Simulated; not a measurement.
# Sn2Rb4Au7, a composed functional: a self-consistent calculation at fixed positions

Program: an electronic-structure code (development build), plane waves with its own PAW datasets. The cell is strained, with displaced atoms. It was generated, and needn't be a real material.

## Input

Lengths are in Å, energies in eV and positions fractional. Keys for the starting density, mixing and convergence are left out.

```yaml
crystal:
  lattice:
    - [6.95644, 0.009114, -0.049495]
    - [-3.470327, 5.953955, 0.000657]
    - [-3.546158, 1.941952, 9.847099]
  atoms:
    - { symbol: Sn, position: [0.454518, 0.559841, 0.353594] }
    - { symbol: Sn, position: [0.538859, 0.436816, 0.648407] }
    - { symbol: Rb, position: [0.826796, 0.180485, 0.443192] }
    - { symbol: Rb, position: [0.177345, 0.826006, 0.555246] }
    - { symbol: Au, position: [0.004064, 0.995266, 0.990143] }
    - { symbol: Au, position: [0.780358, 0.217876, 0.756453] }
    - { symbol: Au, position: [0.78564, 0.806866, 0.751534] }
    - { symbol: Au, position: [0.19836, 0.211921, 0.774716] }
    - { symbol: Au, position: [0.21305, 0.7797, 0.234191] }
    - { symbol: Au, position: [0.849961, 0.823216, 0.229408] }
    - { symbol: Au, position: [0.212319, 0.202054, 0.240352] }
    - { symbol: Rb, position: [0.673128, 0.315661, 0.046475] }
    - { symbol: Rb, position: [0.309309, 0.665449, 0.962517] }
kpoints:
  mp_grid: { grid: [3, 3, 2], shift: [0.5, 0.0, 0.0] }
magnetization:
  spin_polarized: false
scf:
  occupations: { method: methfessel_paxton, width: 0.0303 }
  lower_state_search: "off"
hamiltonian:
  pseudopotentials: { kind: paw }
  xc: { exchange: r2scan, correlation: pbe }
basis:
  ecutwfc: 500
```

## Result

- Free energy: -117322.3426 eV per cell, -9024.7956 eV per atom (its zero depends on the PAW datasets)
- Energy extrapolated to zero smearing: -117322.3422 eV per cell
- Valence electrons: 197
- k-points at the start of the run: 10
- Spin: not polarised

Electrons near each atom are the smooth valence density's integral over a sphere (radii in Å: Sn 1.40, Rb 1.40, Au 1.40). The spheres may overlap, only waves up to 11 Å⁻¹ are summed, and the values aren't ionic charges.

| Atom | Electrons |
|---|---|
| Sn 1 | 12.32 |
| Sn 2 | 12.38 |
| Rb 3 | 7.46 |
| Rb 4 | 7.46 |
| Au 5 | 17.84 |
| Au 6 | 17.87 |
| Au 7 | 17.87 |
| Au 8 | 17.89 |
| Au 9 | 17.90 |
| Au 10 | 17.91 |
| Au 11 | 17.92 |
| Rb 12 | 7.46 |
| Rb 13 | 7.46 |

Long-wave Fourier components of the smooth valence density, as its integral over the cell times exp(-iG·r), in electrons:

| h k l | d, Å | Re | Im |
|---|---|---|---|
| 0 0 1 | 9.829 | 11.6 | 0.74 |
| 1 -1 -1 | 5.890 | 16.3 | -2.85 |
| 1 0 0 | 5.874 | 23.8 | -3.42 |
| 0 1 0 | 5.849 | 22.9 | -1.73 |
| 1 0 -1 | 5.601 | 54.5 | 1.30 |
| 1 -1 0 | 5.542 | 53.3 | -1.35 |
| 0 1 1 | 5.509 | 51.0 | -1.21 |
| 0 0 2 | 4.915 | -62.7 | -1.16 |
| 1 -1 -2 | 4.673 | -7.05 | -3.11 |
| 0 1 -1 | 4.652 | -10.3 | 1.10 |
| 1 0 1 | 4.623 | -10.6 | -6.59 |
| 1 0 -2 | 4.246 | -10.8 | -0.66 |
| 1 -1 1 | 4.189 | 0.46 | -0.22 |
| 0 1 2 | 4.175 | -1.58 | 2.00 |

This state isn't known to be the ground state.
